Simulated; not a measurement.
# Am8, r2SCAN +U: a self-consistent calculation at fixed positions

Program: an electronic-structure code (development build), plane waves with its own PAW datasets. The cell matches entry 9008524 of the Crystallography Open Database, at 1.007 times its volume per atom.

## Input

Lengths are in Å, energies in eV and positions fractional. Keys for the starting density, mixing and convergence are left out.

```yaml
crystal:
  lattice:
    - [3.48157003, 0.0, 11.27451435]
    - [-1.74078502, 3.01512584, 0.0]
    - [3.48157003, 0.0, -11.27451435]
  atoms:
    - { symbol: Am, position: [0.0, 0.0, 0.0], spin: 6.0 }
    - { symbol: Am, position: [0.5, 0.0, 0.5], spin: 6.0 }
    - { symbol: Am, position: [0.25, 0.0, 0.75], spin: 6.0 }
    - { symbol: Am, position: [0.75, 0.0, 0.25], spin: 6.0 }
    - { symbol: Am, position: [0.041665, 0.66667, 0.291665], spin: 6.0 }
    - { symbol: Am, position: [0.541665, 0.66667, 0.791665], spin: 6.0 }
    - { symbol: Am, position: [0.45833, 0.33333, 0.20833], spin: 6.0 }
    - { symbol: Am, position: [0.95833, 0.33333, 0.70833], spin: 6.0 }
kpoints:
  mp_grid: { grid: [3, 6, 3], shift: [0.5, 0.0, 0.5] }
magnetization:
  spin_polarized: true
scf:
  occupations: { method: fermi_dirac, width: 0.0124 }
hamiltonian:
  pseudopotentials: { kind: paw }
  xc: r2scan
  hubbard:
    projectors: all-electron-ortho-atomic
    sites: [{ species: Am, l: f, u_eff: 2.74 }]
basis:
  ecutwfc: 500
```

## Result

- Free energy: -124964.1866 eV per cell, -15620.5233 eV per atom (its zero depends on the PAW datasets)
- Energy extrapolated to zero smearing: -124964.1852 eV per cell
- Valence electrons: 136
- k-points at the start of the run: 28 (the crystal's symmetry wasn't imposed)
- Spin: collinear
- Total spin moment of the cell: about 61.3 μB

Electrons near each atom are the smooth valence density's integral over a sphere (radii in Å: Am 1.40). The spheres may overlap, only waves up to 11 Å⁻¹ are summed, and the values aren't ionic charges. The spin moments are the program's own, from other spheres that don't overlap.

| Atom | Electrons | Spin moment, μB |
|---|---|---|
| Am 1 | 14.62 | 7.09 |
| Am 2 | 14.62 | 7.09 |
| Am 3 | 14.62 | 7.09 |
| Am 4 | 14.62 | 7.09 |
| Am 5 | 14.62 | 7.11 |
| Am 6 | 14.62 | 7.11 |
| Am 7 | 14.62 | 7.11 |
| Am 8 | 14.62 | 7.11 |

Long-wave Fourier components of the smooth valence density, as the integral over the cell of the density times exp(-iG·r), in electrons:

| h k l | d, Å | Re | Im |
|---|---|---|---|
| 1 -1 1 | 3.015 | 17.5 | 0.00 |
| 1 0 1 | 3.015 | 17.5 | 0.00 |
| 0 1 0 | 3.015 | 17.5 | 0.00 |
| 0 1 -2 | 2.913 | 29.1 | 0.00 |
| 2 -1 0 | 2.913 | -29.1 | 0.00 |
| 0 0 2 | 2.913 | -29.1 | 0.00 |
| 2 0 0 | 2.913 | 29.1 | 0.00 |
| 1 1 -1 | 2.913 | -29.2 | 0.00 |
| 1 -1 -1 | 2.913 | 29.2 | 0.00 |
| 4 0 -4 | 2.819 | 64.8 | 0.00 |
| 1 1 -3 | 2.659 | 45.4 | 0.00 |
| 3 -1 -1 | 2.659 | 45.4 | 0.00 |
| 1 0 -3 | 2.659 | 45.4 | 0.00 |
| 3 0 -1 | 2.659 | 45.4 | 0.00 |

This state isn't known to be the ground state. An open f shell has many self-consistent states, and a run often ends in a higher one.
